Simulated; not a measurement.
# Mg4Eu2, PBE: a self-consistent calculation at fixed positions

Program: an electronic-structure code (development build), plane waves with its own PAW datasets. The cell is a known structure type with other elements put in, at an estimated volume. It was generated, and needn't be a real material.

## Input

Lengths are in Å, energies in eV and positions fractional. Keys for the starting density, mixing and convergence are left out.

```yaml
crystal:
  lattice:
    - [0.0, 4.091412, 4.091412]
    - [4.091412, 0.0, 4.091412]
    - [4.091412, 4.091412, 0.0]
  atoms:
    - { symbol: Mg, position: [0.625, 0.625, 0.625] }
    - { symbol: Mg, position: [0.125, 0.625, 0.625] }
    - { symbol: Mg, position: [0.625, 0.625, 0.125] }
    - { symbol: Mg, position: [0.625, 0.125, 0.625] }
    - { symbol: Eu, position: [0.0, 0.0, 0.0] }
    - { symbol: Eu, position: [0.25, 0.25, 0.25] }
kpoints:
  mp_grid: { grid: [4, 4, 4], shift: [0.0, 0.0, 0.0] }
magnetization:
  spin_polarized: false
scf:
  occupations: { method: fermi_dirac }
  lower_state_search: "off"
hamiltonian:
  pseudopotentials: { kind: paw }
  xc: pbe
basis:
  ecutwfc: 420
```

## Result

- Free energy: -25215.0423 eV per cell, -4202.5070 eV per atom (its zero depends on the PAW datasets)
- Energy extrapolated to zero smearing: -25214.2120 eV per cell
- Valence electrons: 74
- k-points at the start of the run: 8
- Spin: not polarised

Electrons near each atom are the smooth valence density's integral over a sphere (radii in Å: Mg 1.40, Eu 1.40). The spheres may overlap, only waves up to 11 Å⁻¹ are summed, and the values aren't ionic charges.

| Atom | Electrons |
|---|---|
| Mg 1 | 9.11 |
| Mg 2 | 9.11 |
| Mg 3 | 9.11 |
| Mg 4 | 9.11 |
| Eu 5 | 14.81 |
| Eu 6 | 14.81 |

Long-wave Fourier components of the smooth valence density, as its integral over the cell times exp(-iG·r), in electrons:

| h k l | d, Å | Re | Im |
|---|---|---|---|
| 0 0 1 | 4.724 | 1.09 | -1.09 |
| 0 1 0 | 4.724 | 1.09 | -1.09 |
| 1 0 0 | 4.724 | 1.09 | -1.09 |
| 1 1 1 | 4.724 | 1.09 | 1.09 |
| 0 1 -1 | 2.893 | 18.5 | 0.00 |
| 1 0 -1 | 2.893 | 18.5 | 0.00 |
| 1 1 2 | 2.893 | 18.5 | 0.00 |
| 1 2 1 | 2.893 | 18.5 | 0.00 |
| 1 -1 0 | 2.893 | 18.5 | 0.00 |
| 2 1 1 | 2.893 | 18.5 | 0.00 |
| 0 1 2 | 2.467 | 17.0 | 17.0 |
| 0 2 1 | 2.467 | 17.0 | 17.0 |
| 1 0 2 | 2.467 | 17.0 | 17.0 |
| 1 1 -1 | 2.467 | 17.0 | -17.0 |

This state isn't known to be the ground state.
